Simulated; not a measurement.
# Er3Ru3Rh3, a composed functional: a self-consistent calculation at fixed positions

Program: an electronic-structure code (development build), plane waves with its own PAW datasets. The cell is a known structure type with other elements put in, at an estimated volume. It was generated, and needn't be a real material.

## Input

Lengths are in Å, energies in eV and positions fractional. Keys for the starting density, mixing and convergence are left out.

```yaml
crystal:
  lattice:
    - [6.913911, 0.0, 0.0]
    - [-3.456956, 5.987623, 0.0]
    - [0.0, 0.0, 3.556612]
  atoms:
    - { symbol: Er, position: [0.59458, 0.0, 0.5] }
    - { symbol: Er, position: [0.40542, 0.40542, 0.5] }
    - { symbol: Er, position: [0.0, 0.59458, 0.5] }
    - { symbol: Ru, position: [0.25803, 0.0, 0.0] }
    - { symbol: Ru, position: [0.74197, 0.74197, 0.0] }
    - { symbol: Ru, position: [0.0, 0.25803, 0.0] }
    - { symbol: Rh, position: [0.3333, 0.6667, 0.0] }
    - { symbol: Rh, position: [0.6667, 0.3333, 0.0] }
    - { symbol: Rh, position: [0.0, 0.0, 0.5] }
kpoints:
  mp_grid: { grid: [3, 3, 5], shift: [0.0, 0.0, 0.5] }
magnetization:
  spin_polarized: false
scf:
  occupations: { method: fermi_dirac, width: 0.0281 }
  lower_state_search: "off"
hamiltonian:
  pseudopotentials: { kind: paw }
  xc:
    exchange: { pbe: { weight: 1.0, kappa: 0.975, mu: 0.2209 } }
    correlation: lda
basis:
  ecutwfc: 420
```

## Result

- Free energy: -73676.0325 eV per cell, -8186.2258 eV per atom (its zero depends on the PAW datasets)
- Energy extrapolated to zero smearing: -73675.9613 eV per cell
- Valence electrons: 165
- k-points at the start of the run: 12
- Spin: not polarised

Electrons near each atom are the smooth valence density's integral over a sphere (radii in Å: Er 1.40, Ru 1.40, Rh 1.40). The spheres may overlap, only waves up to 11 Å⁻¹ are summed, and the values aren't ionic charges.

| Atom | Electrons |
|---|---|
| Er 1 | 20.37 |
| Er 2 | 20.37 |
| Er 3 | 20.37 |
| Ru 4 | 15.34 |
| Ru 5 | 15.34 |
| Ru 6 | 15.34 |
| Rh 7 | 16.64 |
| Rh 8 | 16.64 |
| Rh 9 | 16.75 |

Long-wave Fourier components of the smooth valence density, as its integral over the cell times exp(-iG·r), in electrons:

| h k l | d, Å | Re | Im |
|---|---|---|---|
| 1 -1 0 | 5.988 | -0.25 | 0.00 |
| 0 1 0 | 5.988 | -0.24 | 0.00 |
| 1 0 0 | 5.988 | -0.24 | 0.00 |
| 0 0 1 | 3.557 | -2.80 | 0.00 |
| 2 -1 0 | 3.457 | 3.54 | -9.70 |
| 1 -2 0 | 3.457 | 3.54 | 9.70 |
| 1 1 0 | 3.457 | 3.54 | 9.70 |
| 1 -1 1 | 3.058 | -3.29 | 0.00 |
| 1 -1 -1 | 3.058 | -3.29 | 0.00 |
| 0 1 1 | 3.058 | -3.28 | 0.00 |
| 0 1 -1 | 3.058 | -3.28 | 0.00 |
| 1 0 1 | 3.058 | -3.28 | 0.00 |
| 1 0 -1 | 3.058 | -3.28 | 0.00 |
| 2 -2 0 | 2.994 | 15.7 | 0.00 |

This state isn't known to be the ground state.
